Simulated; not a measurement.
# Sb4Cu2Fe4, a composed functional: a self-consistent calculation at fixed positions

Program: an electronic-structure code (development build), plane waves with its own PAW datasets. The cell is a known structure type with other elements put in, at an estimated volume. It was generated, and needn't be a real material.

## Input

Lengths are in Å, energies in eV and positions fractional. Keys for the starting density, mixing and convergence are left out.

```yaml
crystal:
  lattice:
    - [5.498045, 0.0, 0.0]
    - [0.0, 4.38474, 0.0]
    - [0.0, 0.0, 7.484984]
  atoms:
    - { symbol: Sb, position: [0.25, 0.5, 0.803] }
    - { symbol: Sb, position: [0.75, 0.5, 0.197] }
    - { symbol: Cu, position: [0.0, 0.0, 0.0] }
    - { symbol: Cu, position: [0.5, 0.0, 0.0] }
    - { symbol: Fe, position: [0.25, 0.5, 0.154] }
    - { symbol: Fe, position: [0.75, 0.5, 0.846] }
    - { symbol: Fe, position: [0.0, 0.5, 0.5] }
    - { symbol: Fe, position: [0.5, 0.5, 0.5] }
    - { symbol: Sb, position: [0.25, 0.0, 0.374] }
    - { symbol: Sb, position: [0.75, 0.0, 0.626] }
kpoints:
  mp_grid: { grid: [2, 3, 2], shift: [0, 0, 0] }
magnetization:
  spin_polarized: false
scf:
  occupations: { method: fermi_dirac }
hamiltonian:
  pseudopotentials: { kind: paw }
  xc: { preset: r2scan0, exx: 0.194 }
basis:
  ecutwfc: 500
```

## Result

The hybrid ran on the mesh above. Its free energy and density were then corrected to a 4×4×3 mesh, by adding the change that an r2SCAN run showed between the two meshes.

- Free energy: -57181.7613 eV per cell, -5718.1761 eV per atom (its zero depends on the PAW datasets)
- Valence electrons: 162
- k-points at the start of the run: 8
- Spin: not polarised

Electrons near each atom are the smooth valence density's integral over a sphere (radii in Å: Sb 1.40, Cu 1.40, Fe 1.40). The spheres may overlap, only waves up to 11 Å⁻¹ are summed, and the values aren't ionic charges.

| Atom | Electrons |
|---|---|
| Sb 1 | 13.12 |
| Sb 2 | 13.12 |
| Cu 3 | 18.34 |
| Cu 4 | 18.34 |
| Fe 5 | 15.52 |
| Fe 6 | 15.52 |
| Fe 7 | 15.70 |
| Fe 8 | 15.70 |
| Sb 9 | 13.09 |
| Sb 10 | 13.09 |

Long-wave Fourier components of the smooth valence density, as its integral over the cell times exp(-iG·r), in electrons:

| h k l | d, Å | Re | Im |
|---|---|---|---|
| 0 0 1 | 7.485 | 13.0 | 0.00 |
| 1 0 1 | 4.431 | -17.0 | 0.00 |
| 1 0 -1 | 4.431 | 17.0 | 0.00 |
| 0 1 0 | 4.385 | -21.0 | 0.00 |
| 0 1 1 | 3.783 | 21.7 | 0.00 |
| 0 1 -1 | 3.783 | 21.7 | 0.00 |
| 0 0 2 | 3.743 | 31.7 | 0.00 |
| 1 1 1 | 3.117 | -10.9 | 0.00 |
| 1 1 -1 | 3.117 | 10.9 | 0.00 |
| 1 -1 1 | 3.117 | -10.9 | 0.00 |
| 1 -1 -1 | 3.117 | 10.9 | 0.00 |
| 1 0 2 | 3.094 | 7.53 | 0.00 |
| 1 0 -2 | 3.094 | -7.53 | 0.00 |
| 0 1 2 | 2.847 | 27.4 | 0.00 |

This state isn't known to be the ground state.
